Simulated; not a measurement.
# ScNiSb, PBE: a self-consistent calculation at fixed positions

Program: an electronic-structure code (development build), plane waves with its own PAW datasets. The cell is a known structure type with other elements put in, at an estimated volume. It was generated, and needn't be a real material.

## Input

Lengths are in Å, energies in eV and positions fractional. Keys for the starting density, mixing and convergence are left out.

```yaml
crystal:
  lattice:
    - [0.0, 3.045014, 3.045014]
    - [3.045014, 0.0, 3.045014]
    - [3.045014, 3.045014, 0.0]
  atoms:
    - { symbol: Sc, position: [0.5, 0.5, 0.5] }
    - { symbol: Ni, position: [0.25, 0.25, 0.25] }
    - { symbol: Sb, position: [0.0, 0.0, 0.0] }
kpoints:
  mp_grid: { grid: [5, 5, 5], shift: [0.0, 0.0, 0.0] }
magnetization:
  spin_polarized: false
scf:
  occupations: { method: fermi_dirac }
  lower_state_search: "off"
hamiltonian:
  pseudopotentials: { kind: paw }
  xc: pbe
basis:
  ecutwfc: 420
```

## Result

- Free energy: -14462.7127 eV per cell, -4820.9042 eV per atom (its zero depends on the PAW datasets)
- Energy extrapolated to zero smearing: -14462.7085 eV per cell
- Valence electrons: 44
- k-points at the start of the run: 10
- Spin: not polarised

Electrons near each atom are the smooth valence density's integral over a sphere (radii in Å: Sc 1.40, Ni 1.38, Sb 1.40). The spheres may overlap, only waves up to 11 Å⁻¹ are summed, and the values aren't ionic charges.

| Atom | Electrons |
|---|---|
| Sc 1 | 9.71 |
| Ni 2 | 17.89 |
| Sb 3 | 13.35 |

Long-wave Fourier components of the smooth valence density, as its integral over the cell times exp(-iG·r), in electrons:

| h k l | d, Å | Re | Im |
|---|---|---|---|
| 0 1 0 | 3.516 | 2.87 | -14.6 |
| 1 0 0 | 3.516 | 2.87 | -14.6 |
| 0 0 1 | 3.516 | 2.87 | -14.6 |
| 1 1 1 | 3.516 | 2.87 | 14.6 |
| 0 1 1 | 3.045 | 1.65 | 0.00 |
| 1 0 1 | 3.045 | 1.65 | 0.00 |
| 1 1 0 | 3.045 | 1.65 | 0.00 |
| 0 1 -1 | 2.153 | 21.9 | 0.00 |
| 1 0 -1 | 2.153 | 21.9 | 0.00 |
| 1 1 2 | 2.153 | 21.9 | 0.00 |
| 1 2 1 | 2.153 | 21.9 | 0.00 |
| 1 -1 0 | 2.153 | 21.9 | 0.00 |
| 2 1 1 | 2.153 | 21.9 | 0.00 |
| 0 2 1 | 1.836 | 1.63 | 9.61 |

This state isn't known to be the ground state.
